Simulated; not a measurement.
# SO4Cr, CAM-B3LYP: a self-consistent calculation at fixed positions

Program: an electronic-structure code (development build), plane waves with its own PAW datasets. The cell is a known structure type with other elements put in, at an estimated volume. It was generated, and needn't be a real material.

## Input

Lengths are in Å, energies in eV and positions fractional. Keys for the starting density, mixing and convergence are left out.

```yaml
crystal:
  lattice:
    - [0.0, 3.599471, 3.599471]
    - [3.599471, 0.0, 3.599471]
    - [3.599471, 3.599471, 0.0]
  atoms:
    - { symbol: S, position: [0.0, 0.0, 0.0] }
    - { symbol: O, position: [0.88, 0.88, 0.88] }
    - { symbol: O, position: [0.88, 0.88, 0.36] }
    - { symbol: O, position: [0.36, 0.88, 0.88] }
    - { symbol: O, position: [0.88, 0.36, 0.88] }
    - { symbol: Cr, position: [0.75, 0.75, 0.75], spin: 3.0 }
kpoints:
  mp_grid: { grid: [3, 3, 3], shift: [0, 0, 0] }
magnetization:
  spin_polarized: true
scf:
  occupations: { method: gaussian, width: 0.0194 }
hamiltonian:
  pseudopotentials: { kind: paw }
  xc: cam_b3lyp
total_charge: 1
basis:
  ecutwfc: 420
```

## Result

The hybrid ran on the mesh above. Its free energy and density were then corrected to a 4×4×4 mesh, by adding the change that a BLYP run showed between the two meshes.

- Free energy: -6564.7823 eV per cell, -1094.1304 eV per atom (its zero depends on the PAW datasets)
- Valence electrons: 43
- Spin: collinear
- Total spin moment of the cell: about 3.0 μB

Electrons near each atom are the smooth valence density's integral over a sphere (radii in Å: S 1.32, O 0.95, Cr 1.40). The spheres may overlap, only waves up to 11 Å⁻¹ are summed, and the values aren't ionic charges. The spin moments are the program's own, from other spheres that don't overlap.

| Atom | Electrons | Spin moment, μB |
|---|---|---|
| S 1 | 9.52 | 0.04 |
| O 2 | 6.13 | 0.05 |
| O 3 | 6.14 | 0.05 |
| O 4 | 6.13 | 0.05 |
| O 5 | 6.13 | 0.05 |
| Cr 6 | 17.02 | 1.93 |

Long-wave Fourier components of the smooth valence density, as its integral over the cell times exp(-iG·r), in electrons:

| h k l | d, Å | Re | Im |
|---|---|---|---|
| 0 1 0 | 4.156 | 11.3 | 17.5 |
| 1 0 0 | 4.156 | 11.3 | 17.5 |
| 1 1 1 | 4.156 | 11.3 | -17.5 |
| 0 0 1 | 4.156 | 11.3 | 17.4 |
| 1 1 0 | 3.599 | -6.15 | -0.03 |
| 0 1 1 | 3.599 | -6.15 | 0.03 |
| 1 0 1 | 3.599 | -6.15 | 0.03 |
| 1 2 1 | 2.545 | 9.84 | 0.00 |
| 1 -1 0 | 2.545 | 9.84 | 0.00 |
| 2 1 1 | 2.545 | 9.84 | 0.00 |
| 0 1 -1 | 2.545 | 9.74 | 0.03 |
| 1 0 -1 | 2.545 | 9.74 | 0.03 |
| 1 1 2 | 2.545 | 9.74 | -0.03 |
| 0 2 1 | 2.171 | -3.68 | -2.34 |

This state isn't known to be the ground state. A hybrid can settle in a wrong state on a partly filled d or f shell, so these values are doubtful.
